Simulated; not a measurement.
# Cu2AgZnSe4S, r2SCAN: a self-consistent calculation at fixed positions

Program: an electronic-structure code (development build), plane waves with its own PAW datasets. The cell is a crystal's, with a point defect. It was generated, and needn't be a real material.

## Input

Lengths are in Å, energies in eV and positions fractional. Keys for the starting density, mixing and convergence are left out.

```yaml
crystal:
  lattice:
    - [-0.034295, 5.766718, -0.025136]
    - [5.747898, -0.034295, -0.039593]
    - [2.895776, 2.890955, -5.716616]
  atoms:
    - { symbol: Cu, position: [0.252738, 0.774969, 0.509159] }
    - { symbol: Cu, position: [0.739015, 0.258326, 0.528475] }
    - { symbol: Ag, position: [0.498796, 0.461933, 0.006642] }
    - { symbol: Zn, position: [0.969649, 0.974687, 0.036006] }
    - { symbol: Se, position: [0.369961, 0.363876, 0.74536] }
    - { symbol: Se, position: [0.641794, 0.10253, 0.219504] }
    - { symbol: Se, position: [0.877523, 0.894629, 0.750285] }
    - { symbol: Se, position: [0.128417, 0.592349, 0.272916] }
    - { symbol: S, position: [0.991717, 0.470459, 0.993667] }
kpoints:
  mp_grid: { grid: [4, 4, 3], shift: [0.0, 0.5, 0.0] }
magnetization:
  spin_polarized: true
  magnetic_field: -20.06
scf:
  occupations: { method: fermi_dirac, width: 0.0287 }
hamiltonian:
  pseudopotentials: { kind: paw }
  xc: r2scan
total_charge: 2
basis:
  ecutwfc: 500
```

## Result

- Free energy: -47026.3211 eV per cell, -5225.1468 eV per atom (its zero depends on the PAW datasets)
- Energy extrapolated to zero smearing: -47026.3138 eV per cell
- Valence electrons: 137
- k-points at the start of the run: 24
- Spin: collinear, with every site's spin moment under 0.01 μB

Electrons near each atom are the smooth valence density's integral over a sphere (radii in Å: Cu 1.40, Ag 1.40, Zn 1.40, Se 1.40, S 1.32). The spheres may overlap, only waves up to 11 Å⁻¹ are summed, and the values aren't ionic charges.

| Atom | Electrons |
|---|---|
| Cu 1 | 18.29 |
| Cu 2 | 18.34 |
| Ag 3 | 18.13 |
| Zn 4 | 11.42 |
| Se 5 | 15.02 |
| Se 6 | 15.24 |
| Se 7 | 14.92 |
| Se 8 | 14.89 |
| S 9 | 5.10 |

Long-wave Fourier components of the smooth valence density, as its integral over the cell times exp(-iG·r), in electrons:

| h k l | d, Å | Re | Im |
|---|---|---|---|
| 0 0 1 | 5.684 | -2.64 | 1.63 |
| 1 0 1 | 5.161 | -3.88 | 3.96 |
| 0 1 1 | 5.158 | -4.25 | -4.82 |
| 1 0 0 | 5.124 | -1.89 | 2.32 |
| 0 1 0 | 5.101 | -6.70 | -5.79 |
| 1 -1 0 | 4.095 | -10.8 | -0.01 |
| 1 1 1 | 4.046 | -11.0 | 13.1 |
| 1 -1 -1 | 3.328 | 42.8 | -37.2 |
| 1 1 2 | 3.321 | 51.7 | -53.7 |
| 1 -1 1 | 3.317 | 52.6 | 40.4 |
| 1 1 0 | 3.272 | 46.2 | 48.5 |
| 0 1 2 | 3.184 | -14.8 | -8.21 |
| 1 0 2 | 3.179 | 3.94 | 3.99 |
| 1 0 -1 | 3.154 | -2.64 | 6.80 |

This state isn't known to be the ground state.
